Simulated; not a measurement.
# Ce3Si6Cr6C3, LDA: a self-consistent calculation at fixed positions

Program: an electronic-structure code (development build), plane waves with its own PAW datasets. The cell is a slab in vacuum. It was generated, and needn't be a real material.

## Input

Lengths are in Å, energies in eV and positions fractional. Keys for the starting density, mixing and convergence are left out.

```yaml
crystal:
  lattice:
    - [4.016051, 0.0, 0.0]
    - [-0.032055, -5.297007, 0.0]
    - [0.0, 0.0, 22.421326]
  atoms:
    - { symbol: Ce, position: [0.001771, 0.974807, 0.126834] }
    - { symbol: Ce, position: [0.011435, 0.01343, 0.31499] }
    - { symbol: Ce, position: [0.963458, 0.022355, 0.50053] }
    - { symbol: Si, position: [0.501376, 0.198046, 0.046863] }
    - { symbol: Si, position: [0.500439, 0.226023, 0.227581] }
    - { symbol: Si, position: [0.479371, 0.250097, 0.405374] }
    - { symbol: Si, position: [0.473726, 0.7749, 0.045734] }
    - { symbol: Si, position: [0.511114, 0.79422, 0.226458] }
    - { symbol: Si, position: [0.496961, 0.806956, 0.4017] }
    - { symbol: Cr, position: [0.010053, 0.483013, 0.044877] }
    - { symbol: Cr, position: [0.018335, 0.535481, 0.226159] }
    - { symbol: Cr, position: [0.972612, 0.537663, 0.402287] }
    - { symbol: Cr, position: [0.52021, 0.514753, 0.136389] }
    - { symbol: Cr, position: [0.513478, 0.500238, 0.315251] }
    - { symbol: Cr, position: [0.497744, 0.537057, 0.488204] }
    - { symbol: C, position: [0.990111, 0.486921, 0.136656] }
    - { symbol: C, position: [0.00291, 0.542876, 0.317153] }
    - { symbol: C, position: [0.974684, 0.510066, 0.493329] }
kpoints:
  mp_grid: { grid: [5, 4, 1], shift: [0.0, 0.0, 0.0] }
magnetization:
  spin_polarized: false
scf:
  occupations: { method: fermi_dirac }
  lower_state_search: "off"
hamiltonian:
  pseudopotentials: { kind: paw }
  xc: lda
basis:
  ecutwfc: 420
```

## Result

- Free energy: -43513.1883 eV per cell, -2417.3994 eV per atom (its zero depends on the PAW datasets)
- Energy extrapolated to zero smearing: -43512.7505 eV per cell
- Valence electrons: 156
- k-points at the start of the run: 11
- Spin: not polarised

Electrons near each atom are the smooth valence density's integral over a sphere (radii in Å: Ce 1.40, Si 1.40, Cr 1.40, C 1.06). The spheres may overlap, only waves up to 11 Å⁻¹ are summed, and the values aren't ionic charges.

| Atom | Electrons |
|---|---|
| Ce 1 | 9.46 |
| Ce 2 | 9.47 |
| Ce 3 | 9.32 |
| Si 4 | 3.50 |
| Si 5 | 3.61 |
| Si 6 | 3.69 |
| Si 7 | 3.57 |
| Si 8 | 3.74 |
| Si 9 | 3.73 |
| Cr 10 | 13.50 |
| Cr 11 | 13.94 |
| Cr 12 | 14.11 |
| Cr 13 | 13.98 |
| Cr 14 | 14.03 |
| Cr 15 | 13.81 |
| C 16 | 3.86 |
| C 17 | 3.93 |
| C 18 | 3.74 |

Long-wave Fourier components of the smooth valence density, as its integral over the cell times exp(-iG·r), in electrons:

| h k l | d, Å | Re | Im |
|---|---|---|---|
| 0 0 1 | 22.421 | -15.2 | -90.3 |
| 0 0 2 | 11.211 | 10.9 | -2.80 |
| 0 0 3 | 7.474 | -13.1 | -26.3 |
| 0 0 4 | 5.605 | 6.89 | -10.3 |
| 0 1 0 | 5.297 | -53.1 | 8.43 |
| 0 1 1 | 5.155 | 8.35 | 29.3 |
| 0 1 -1 | 5.155 | -3.27 | -35.9 |
| 0 1 2 | 4.789 | -3.43 | -2.41 |
| 0 1 -2 | 4.789 | -1.80 | 0.26 |
| 0 0 5 | 4.484 | -23.2 | -4.65 |
| 0 1 3 | 4.322 | 2.91 | 7.67 |
| 0 1 -3 | 4.322 | 0.68 | -15.8 |
| 1 0 0 | 4.016 | 17.0 | 3.23 |
| 1 0 1 | 3.953 | 4.72 | -13.2 |

This state isn't known to be the ground state.
